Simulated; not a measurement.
# Ir3LaSb2, a composed functional: a self-consistent calculation at fixed positions

Program: an electronic-structure code (development build), plane waves with its own PAW datasets. The cell is a known structure type with other elements put in, at an estimated volume. It was generated, and needn't be a real material.

## Input

Lengths are in Å, energies in eV and positions fractional. Keys for the starting density, mixing and convergence are left out.

```yaml
crystal:
  lattice:
    - [5.840673, 0.0, 0.0]
    - [-2.920336, 5.058175, 0.0]
    - [0.0, 0.0, 4.082639]
  atoms:
    - { symbol: Ir, position: [0.5, 0.0, 0.5] }
    - { symbol: Ir, position: [0.5, 0.5, 0.5] }
    - { symbol: Ir, position: [0.0, 0.5, 0.5] }
    - { symbol: La, position: [0.0, 0.0, 0.0] }
    - { symbol: Sb, position: [0.3333, 0.6667, 0.0] }
    - { symbol: Sb, position: [0.6666, 0.3333, 0.0] }
kpoints:
  mp_grid: { grid: [4, 4, 5], shift: [0.0, 0.0, 0.5] }
magnetization:
  spin_polarized: false
scf:
  occupations: { method: fermi_dirac }
  lower_state_search: "off"
hamiltonian:
  pseudopotentials: { kind: paw }
  xc: { exchange: { b88: 0.81, rpw86: 0.19 }, correlation: pbesol }
basis:
  ecutwfc: 420
```

## Result

- Free energy: -55325.6669 eV per cell, -9220.9445 eV per atom (its zero depends on the PAW datasets)
- Energy extrapolated to zero smearing: -55325.6054 eV per cell
- Valence electrons: 92
- k-points at the start of the run: 21
- Spin: not polarised

Electrons near each atom are the smooth valence density's integral over a sphere (radii in Å: Ir 1.40, La 1.40, Sb 1.40). The spheres may overlap, only waves up to 11 Å⁻¹ are summed, and the values aren't ionic charges.

| Atom | Electrons |
|---|---|
| Ir 1 | 16.10 |
| Ir 2 | 16.10 |
| Ir 3 | 16.10 |
| La 4 | 8.17 |
| Sb 5 | 13.50 |
| Sb 6 | 13.50 |

Long-wave Fourier components of the smooth valence density, as its integral over the cell times exp(-iG·r), in electrons:

| h k l | d, Å | Re | Im |
|---|---|---|---|
| 0 1 0 | 5.058 | -18.7 | 0.00 |
| 1 -1 0 | 5.058 | -18.7 | 0.00 |
| 1 0 0 | 5.058 | -18.7 | 0.00 |
| 0 0 1 | 4.083 | -10.0 | 0.00 |
| 0 1 1 | 3.177 | 5.58 | 0.00 |
| 0 1 -1 | 3.177 | 5.58 | 0.00 |
| 1 0 1 | 3.177 | 5.58 | 0.00 |
| 1 0 -1 | 3.177 | 5.58 | 0.00 |
| 1 -1 1 | 3.177 | 5.58 | 0.00 |
| 1 -1 -1 | 3.177 | 5.58 | 0.00 |
| 1 1 0 | 2.920 | 11.2 | 0.01 |
| 1 -2 0 | 2.920 | 11.2 | 0.01 |
| 2 -1 0 | 2.920 | 11.2 | 0.01 |
| 0 2 0 | 2.529 | 19.8 | 0.00 |

This state isn't known to be the ground state.
